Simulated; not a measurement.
# Sn4Nb10Si2, r2SCAN: a self-consistent calculation at fixed positions

Program: an electronic-structure code (development build), plane waves with its own PAW datasets. The cell is a slab in vacuum. It was generated, and needn't be a real material.

## Input

Lengths are in Å, energies in eV and positions fractional. Keys for the starting density, mixing and convergence are left out.

```yaml
crystal:
  lattice:
    - [5.297645, 0.0, 0.0]
    - [-2.467738, -7.767163, 0.0]
    - [0.0, 0.0, 23.56048854]
  atoms:
    - { symbol: Sn, position: [0.883961, 0.833053, 0.47876717] }
    - { symbol: Sn, position: [0.215996, 0.503778, 0.36664959] }
    - { symbol: Sn, position: [0.556244, 0.168372, 0.47867262] }
    - { symbol: Sn, position: [0.219191, 0.50714, 0.58489771] }
    - { symbol: Nb, position: [0.616605, 0.287549, 0.59141532] }
    - { symbol: Nb, position: [0.397783, 0.853385, 0.54676176] }
    - { symbol: Nb, position: [0.815163, 0.71445, 0.3607735] }
    - { symbol: Nb, position: [0.040957, 0.145361, 0.40905039] }
    - { symbol: Nb, position: [0.392163, 0.856866, 0.40811741] }
    - { symbol: Nb, position: [0.837623, 0.717894, 0.59073629] }
    - { symbol: Nb, position: [0.053185, 0.14912, 0.54436288] }
    - { symbol: Nb, position: [0.620545, 0.290189, 0.36292078] }
    - { symbol: Nb, position: [0.962447, 0.500426, 0.47382251] }
    - { symbol: Nb, position: [0.477932, 0.508129, 0.47795218] }
    - { symbol: Si, position: [0.728792, 0.00702, 0.63510933] }
    - { symbol: Si, position: [0.240551, 0.003686, 0.6392265] }
kpoints:
  mp_grid: { grid: [4, 3, 1], shift: [0.5, 0.5, 0.0] }
magnetization:
  spin_polarized: false
scf:
  occupations: { method: fermi_dirac }
  lower_state_search: "off"
hamiltonian:
  pseudopotentials: { kind: paw }
  xc: r2scan
efield:
  axis: 3
  dipole_correction: true
basis:
  ecutwfc: 500
```

## Result

- Free energy: -71061.5263 eV per cell, -4441.3454 eV per atom (its zero depends on the PAW datasets)
- Energy extrapolated to zero smearing: -71061.2793 eV per cell
- Valence electrons: 194
- k-points at the start of the run: 6
- Spin: not polarised

Electrons near each atom are the smooth valence density's integral over a sphere (radii in Å: Sn 1.40, Nb 1.40, Si 1.40). The spheres may overlap, only waves up to 11 Å⁻¹ are summed, and the values aren't ionic charges.

| Atom | Electrons |
|---|---|
| Sn 1 | 12.53 |
| Sn 2 | 12.37 |
| Sn 3 | 12.52 |
| Sn 4 | 12.39 |
| Nb 5 | 11.09 |
| Nb 6 | 11.18 |
| Nb 7 | 11.00 |
| Nb 8 | 11.04 |
| Nb 9 | 11.03 |
| Nb 10 | 11.09 |
| Nb 11 | 11.14 |
| Nb 12 | 11.01 |
| Nb 13 | 11.35 |
| Nb 14 | 11.34 |
| Si 15 | 3.23 |
| Si 16 | 3.17 |

Long-wave Fourier components of the smooth valence density, as its integral over the cell times exp(-iG·r), in electrons:

| h k l | d, Å | Re | Im |
|---|---|---|---|
| 0 0 1 | 23.561 | -163 | -17.2 |
| 0 0 2 | 11.780 | 90.6 | 19.9 |
| 0 0 3 | 7.854 | -16.5 | -5.87 |
| 0 1 0 | 7.767 | -11.7 | 1.16 |
| 0 1 1 | 7.377 | 8.22 | 6.45 |
| 0 1 -1 | 7.377 | 7.80 | -8.20 |
| 0 1 2 | 6.484 | 0.52 | -6.21 |
| 0 1 -2 | 6.484 | 0.38 | 6.73 |
| 0 0 4 | 5.890 | -25.2 | -13.0 |
| 0 1 3 | 5.522 | -8.61 | -2.05 |
| 0 1 -3 | 5.522 | -7.10 | 2.52 |
| 1 0 0 | 5.049 | -0.09 | 3.11 |
| 1 -1 0 | 4.978 | -0.87 | -2.66 |
| 1 0 1 | 4.937 | 0.93 | -2.35 |

This state isn't known to be the ground state.
